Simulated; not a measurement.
# SiH4, r2SCAN: a self-consistent calculation at fixed positions

Program: an electronic-structure code (development build), plane waves with its own PAW datasets. The system is an isolated atom, molecule or cluster in a periodic box.

## Input

Lengths are in Å, energies in eV and positions fractional. Keys for the starting density, mixing and convergence are left out.

```yaml
crystal:
  lattice:
    - [12.889346, 0.0, 0.0]
    - [0.0, 12.83987, 0.0]
    - [0.0, 0.0, 12.613249]
  atoms:
    - { symbol: Si, position: [0.506537378, 0.512295333, 0.4649488] }
    - { symbol: H, position: [0.530191093, 0.413970638, 0.421408418] }
    - { symbol: H, position: [0.412381619, 0.548282328, 0.425337466] }
    - { symbol: H, position: [0.503877604, 0.50424473, 0.578591582] }
    - { symbol: H, position: [0.587618381, 0.586029362, 0.434254981] }
kpoints:
  mp_grid: { grid: [1, 1, 1], shift: [0.0, 0.0, 0.0] }
magnetization:
  spin_polarized: false
scf:
  occupations: { method: gaussian, width: 0.0172 }
  lower_state_search: "off"
hamiltonian:
  pseudopotentials: { kind: paw }
  xc: r2scan
basis:
  ecutwfc: 500
```

## Result

- Free energy: -702.6281 eV per cell, -140.5256 eV per atom (its zero depends on the PAW datasets)
- Energy extrapolated to zero smearing: -702.6281 eV per cell
- Valence electrons: 8
- k-points at the start of the run: 1
- Spin: not polarised

Electrons near each atom are the smooth valence density's integral over a sphere (radii in Å: Si 1.40, H 0.66). The spheres may overlap, only waves up to 11 Å⁻¹ are summed, and the values aren't ionic charges.

| Atom | Electrons |
|---|---|
| Si 1 | 4.27 |
| H 2 | 0.77 |
| H 3 | 0.79 |
| H 4 | 0.76 |
| H 5 | 0.74 |

Long-wave Fourier components of the smooth valence density, as its integral over the cell times exp(-iG·r), in electrons:

| h k l | d, Å | Re | Im |
|---|---|---|---|
| 1 0 0 | 12.889 | -7.33 | 0.37 |
| 0 1 0 | 12.840 | -7.30 | 0.61 |
| 0 0 1 | 12.613 | -7.11 | -1.65 |
| 1 1 0 | 9.097 | 6.67 | -0.75 |
| 1 -1 0 | 9.097 | 6.73 | 0.20 |
| 1 0 1 | 9.015 | 6.60 | 1.10 |
| 1 0 -1 | 9.015 | 6.44 | -1.78 |
| 0 1 1 | 8.998 | 6.64 | 0.87 |
| 0 1 -1 | 8.998 | 6.36 | -1.99 |
| 1 1 1 | 7.378 | -6.07 | -0.56 |
| 1 1 -1 | 7.378 | -5.79 | 1.94 |
| 1 -1 1 | 7.378 | -5.96 | -1.42 |
| 1 -1 -1 | 7.378 | -6.04 | 1.06 |
| 2 0 0 | 6.445 | 5.62 | -0.66 |

This state isn't known to be the ground state.
